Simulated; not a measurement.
# OH, r2SCAN: a self-consistent calculation at fixed positions

Program: an electronic-structure code (development build), plane waves with its own PAW datasets. The system is an isolated atom, molecule or cluster in a periodic box.

## Input

Lengths are in Å, energies in eV and positions fractional. Keys for the starting density, mixing and convergence are left out.

```yaml
crystal:
  lattice:
    - [9.386803, 0.0, 0.0]
    - [0.0, 10.058795, 0.0]
    - [0.0, 0.0, 9.879019]
  atoms:
    - { symbol: O, position: [0.51026716, 0.476915494, 0.45705338], spin: 1.0 }
    - { symbol: H, position: [0.48973284, 0.523084506, 0.54294662] }
kpoints:
  mp_grid: { grid: [1, 1, 1], shift: [0.0, 0.0, 0.0] }
magnetization:
  spin_polarized: true
scf:
  occupations: { method: gaussian, width: 0.1088 }
hamiltonian:
  pseudopotentials: { kind: paw }
  xc: r2scan
basis:
  ecutwfc: 500
```

## Result

- Free energy: -581.4697 eV per cell, -290.7348 eV per atom (its zero depends on the PAW datasets)
- Energy extrapolated to zero smearing: -581.4697 eV per cell
- Valence electrons: 7
- k-points at the start of the run: 1
- Spin: collinear
- Total spin moment of the cell: about 1.0 μB

Electrons near each atom are the smooth valence density's integral over a sphere (radii in Å: O 0.95, H 0.66). The spheres may overlap, only waves up to 11 Å⁻¹ are summed, and the values aren't ionic charges. The spin moments are the program's own, from other spheres that don't overlap.

| Atom | Electrons | Spin moment, μB |
|---|---|---|
| O 1 | 5.49 | 0.34 |
| H 2 | 1.01 | -0.01 |

Long-wave Fourier components of the smooth valence density, as its integral over the cell times exp(-iG·r), in electrons:

| h k l | d, Å | Re | Im |
|---|---|---|---|
| 0 1 0 | 10.059 | -6.67 | -0.79 |
| 0 0 1 | 9.879 | -6.51 | -1.46 |
| 1 0 0 | 9.387 | -6.74 | 0.35 |
| 0 1 1 | 7.048 | 5.98 | 2.13 |
| 0 1 -1 | 7.048 | 6.42 | -0.66 |
| 1 1 0 | 6.863 | 6.48 | 0.42 |
| 1 -1 0 | 6.863 | 6.36 | -1.10 |
| 1 0 1 | 6.805 | 6.39 | 1.08 |
| 1 0 -1 | 6.805 | 6.15 | -1.73 |
| 1 1 1 | 5.636 | -5.93 | -1.76 |
| 1 1 -1 | 5.636 | -6.13 | 0.95 |
| 1 -1 1 | 5.636 | -6.25 | -0.31 |
| 1 -1 -1 | 5.636 | -5.59 | 2.35 |
| 0 2 0 | 5.029 | 5.79 | 1.40 |

This state isn't known to be the ground state.
